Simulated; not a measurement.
# La2Fe2As2O2, PBEsol +U: a self-consistent calculation at fixed positions

Program: an electronic-structure code (development build), plane waves with its own PAW datasets. The cell matches entry 4107570 of the Crystallography Open Database, at 0.999 times its volume per atom.

## Input

Lengths are in Å, energies in eV and positions fractional. Keys for the starting density, mixing and convergence are left out.

```yaml
crystal:
  lattice:
    - [4.033603, 0.0, 0.0]
    - [0.0, 4.033603, 0.0]
    - [0.0, 0.0, 8.737159]
  atoms:
    - { symbol: La, position: [0.25, 0.25, 0.14154] }
    - { symbol: La, position: [0.75, 0.75, 0.85846] }
    - { symbol: Fe, position: [0.75, 0.25, 0.5], spin: 4.0 }
    - { symbol: Fe, position: [0.25, 0.75, 0.5], spin: -4.0 }
    - { symbol: As, position: [0.25, 0.25, 0.6512] }
    - { symbol: As, position: [0.75, 0.75, 0.3488] }
    - { symbol: O, position: [0.75, 0.25, 0.0] }
    - { symbol: O, position: [0.25, 0.75, 0.0] }
kpoints:
  mp_grid: { grid: [5, 5, 2], shift: [0.5, 0.5, 0.0] }
magnetization:
  spin_polarized: true
scf:
  occupations: { method: cold, width: 0.0592 }
hamiltonian:
  pseudopotentials: { kind: paw }
  xc: pbesol
  hubbard:
    projectors: all-electron-ortho-atomic
    sites: [{ species: Fe, l: d, u: 2.11, j: 0.51 }]
    double_counting: amf
basis:
  ecutwfc: 420
```

## Result

- Free energy: -31977.6385 eV per cell, -3997.2048 eV per atom (its zero depends on the PAW datasets)
- Energy extrapolated to zero smearing: -31977.6375 eV per cell
- Valence electrons: 96
- k-points at the start of the run: 26 (the crystal's symmetry wasn't imposed)
- Spin: collinear
- Total spin moment of the cell: about 0.0 μB

Electrons near each atom are the smooth valence density's integral over a sphere (radii in Å: La 1.40, Fe 1.40, As 1.40, O 0.95). The spheres may overlap, only waves up to 11 Å⁻¹ are summed, and the values aren't ionic charges. The spin moments are the program's own, from other spheres that don't overlap.

| Atom | Electrons | Spin moment, μB |
|---|---|---|
| La 1 | 8.32 | 0.00 |
| La 2 | 8.32 | 0.00 |
| Fe 3 | 15.72 | 1.94 |
| Fe 4 | 15.72 | -1.94 |
| As 5 | 14.33 | -0.02 |
| As 6 | 14.33 | 0.02 |
| O 7 | 5.70 | -0.01 |
| O 8 | 5.70 | 0.01 |

Long-wave Fourier components of the smooth valence density, as its integral over the cell times exp(-iG·r), in electrons:

| h k l | d, Å | Re | Im |
|---|---|---|---|
| 0 0 1 | 8.737 | -23.4 | 0.00 |
| 0 0 2 | 4.369 | 27.1 | 0.00 |
| 1 0 0 | 4.034 | -0.03 | 0.00 |
| 0 1 1 | 3.662 | 10.1 | 0.00 |
| 0 1 -1 | 3.662 | -10.1 | 0.00 |
| 1 0 1 | 3.662 | 10.0 | 0.00 |
| 1 0 -1 | 3.662 | -9.97 | 0.00 |
| 0 1 2 | 2.963 | -26.6 | 0.00 |
| 0 1 -2 | 2.963 | 26.6 | 0.00 |
| 1 0 2 | 2.963 | -26.6 | 0.00 |
| 1 0 -2 | 2.963 | 26.6 | 0.00 |
| 0 0 3 | 2.912 | -1.42 | 0.00 |
| 1 1 0 | 2.852 | 4.05 | 0.00 |
| 1 -1 0 | 2.852 | -4.05 | 0.00 |

A later search on this cell and these settings reached a state 2.6 meV per atom lower, so the state above isn't the ground state.
